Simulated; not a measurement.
# SnCoSe4Pt2, PBE: a self-consistent calculation at fixed positions

Program: an electronic-structure code (development build), plane waves with its own PAW datasets. The cell is a known structure type with other elements put in, then strained and with its atoms displaced. It was generated, and needn't be a real material.

## Input

Lengths are in Å, energies in eV and positions fractional. Keys for the starting density, mixing and convergence are left out.

```yaml
crystal:
  lattice:
    - [0.128946, 5.426891, -0.019291]
    - [5.554227, 0.128946, 0.044594]
    - [2.797002, 2.797205, -5.606287]
  atoms:
    - { symbol: Sn, position: [0.514186, 0.513127, 0.983016] }
    - { symbol: Co, position: [0.003789, 0.995115, 0.983992] }
    - { symbol: Se, position: [0.362985, 0.370422, 0.741928] }
    - { symbol: Se, position: [0.614501, 0.092465, 0.282039] }
    - { symbol: Se, position: [0.899278, 0.913776, 0.720345] }
    - { symbol: Se, position: [0.105743, 0.64592, 0.264679] }
    - { symbol: Pt, position: [0.745448, 0.262975, 0.481236] }
    - { symbol: Pt, position: [0.246505, 0.741534, 0.49349] }
kpoints:
  mp_grid: { grid: [4, 4, 3], shift: [0.0, 0.5, 0.0] }
magnetization:
  spin_polarized: false
scf:
  occupations: { method: gaussian, width: 0.1421 }
  lower_state_search: "off"
hamiltonian:
  pseudopotentials: { kind: paw }
  xc: pbe
basis:
  ecutwfc: 420
```

## Result

- Free energy: -58071.5360 eV per cell, -7258.9420 eV per atom (its zero depends on the PAW datasets)
- Energy extrapolated to zero smearing: -58071.5001 eV per cell
- Valence electrons: 131
- k-points at the start of the run: 24
- Spin: not polarised

Electrons near each atom are the smooth valence density's integral over a sphere (radii in Å: Sn 1.40, Co 1.39, Se 1.40, Pt 1.40). The spheres may overlap, only waves up to 11 Å⁻¹ are summed, and the values aren't ionic charges.

| Atom | Electrons |
|---|---|
| Sn 1 | 12.38 |
| Co 2 | 16.68 |
| Se 3 | 15.45 |
| Se 4 | 15.44 |
| Se 5 | 15.44 |
| Se 6 | 15.47 |
| Pt 7 | 17.34 |
| Pt 8 | 17.43 |

Long-wave Fourier components of the smooth valence density, as its integral over the cell times exp(-iG·r), in electrons:

| h k l | d, Å | Re | Im |
|---|---|---|---|
| 0 0 1 | 5.618 | -11.2 | 0.39 |
| 0 1 0 | 5.008 | 7.48 | 1.84 |
| 0 1 1 | 4.944 | 7.99 | 0.69 |
| 1 0 1 | 4.898 | 7.54 | 0.38 |
| 1 0 0 | 4.869 | 6.57 | -1.07 |
| 1 1 1 | 3.973 | -2.26 | -1.29 |
| 1 -1 0 | 3.790 | -1.88 | -1.53 |
| 1 1 0 | 3.253 | 45.1 | 43.0 |
| 1 1 2 | 3.235 | 42.6 | -37.8 |
| 1 -1 1 | 3.166 | 41.6 | 47.6 |
| 0 1 -1 | 3.128 | -0.88 | 0.86 |
| 1 -1 -1 | 3.118 | 46.8 | -47.5 |
| 1 0 2 | 3.093 | 0.50 | -1.02 |
| 0 1 2 | 3.081 | 3.32 | 1.24 |

This state isn't known to be the ground state.
